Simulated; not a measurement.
# S4Pd4, PBE +U: a self-consistent calculation at fixed positions

Program: an electronic-structure code (development build), plane waves with its own PAW datasets. The cell is a known structure type with other elements put in, at an estimated volume. It was generated, and needn't be a real material.

## Input

Lengths are in Å, energies in eV and positions fractional. Keys for the starting density, mixing and convergence are left out.

```yaml
crystal:
  lattice:
    - [1.742117, 3.017432, 5.278853]
    - [-1.742117, 3.017432, 0.0]
    - [1.742117, 3.017432, -5.278853]
  atoms:
    - { symbol: S, position: [0.29165, 0.3334, 0.04165] }
    - { symbol: S, position: [0.79165, 0.3334, 0.54165] }
    - { symbol: S, position: [0.2083, 0.6667, 0.4583] }
    - { symbol: S, position: [0.7083, 0.6667, 0.9583] }
    - { symbol: Pd, position: [0.0, 0.0, 0.0], spin: 1.0 }
    - { symbol: Pd, position: [0.5, 0.0, 0.5], spin: 1.0 }
    - { symbol: Pd, position: [0.25, 0.0, 0.75], spin: 1.0 }
    - { symbol: Pd, position: [0.75, 0.0, 0.25], spin: 1.0 }
kpoints:
  mp_grid: { grid: [4, 6, 4], shift: [0.5, 0.0, 0.5] }
magnetization:
  spin_polarized: true
scf:
  occupations: { method: fermi_dirac, width: 0.0848 }
hamiltonian:
  pseudopotentials: { kind: paw }
  xc: pbe
  hubbard:
    sites: [{ species: Pd, l: d, u_eff: 2.85 }]
    projectors: all-electron-ortho-atomic
basis:
  ecutwfc: 420
```

## Result

- Free energy: -31495.0299 eV per cell, -3936.8787 eV per atom (its zero depends on the PAW datasets)
- Energy extrapolated to zero smearing: -31494.9890 eV per cell
- Valence electrons: 96
- k-points at the start of the run: 32
- Spin: collinear, with every site's spin moment under 0.01 μB

Electrons near each atom are the smooth valence density's integral over a sphere (radii in Å: S 1.32, Pd 1.40). The spheres may overlap, only waves up to 11 Å⁻¹ are summed, and the values aren't ionic charges.

| Atom | Electrons |
|---|---|
| S 1 | 5.64 |
| S 2 | 5.64 |
| S 3 | 5.64 |
| S 4 | 5.64 |
| Pd 5 | 17.80 |
| Pd 6 | 17.80 |
| Pd 7 | 17.80 |
| Pd 8 | 17.80 |

Long-wave Fourier components of the smooth valence density, as the integral over the cell of the density times exp(-iG·r), in electrons:

| h k l | d, Å | Re | Im |
|---|---|---|---|
| 0 1 0 | 3.017 | 41.6 | 0.00 |
| 1 0 1 | 3.017 | 41.6 | 0.00 |
| 1 1 1 | 3.017 | 41.6 | 0.00 |
| 2 0 -2 | 2.639 | 33.8 | 0.00 |
| 0 0 2 | 2.620 | 6.83 | 0.00 |
| 1 1 -1 | 2.620 | -6.83 | 0.00 |
| 1 -1 -1 | 2.620 | 6.83 | 0.00 |
| 2 0 0 | 2.620 | -6.83 | 0.00 |
| 0 1 2 | 2.620 | -6.82 | 0.00 |
| 2 1 0 | 2.620 | 6.82 | 0.00 |
| 2 1 -2 | 1.987 | 30.9 | 0.00 |
| 1 0 -3 | 1.987 | 30.9 | 0.00 |
| 2 -1 -2 | 1.987 | 30.9 | 0.00 |
| 3 0 -1 | 1.987 | 30.9 | 0.00 |

This state isn't known to be the ground state.
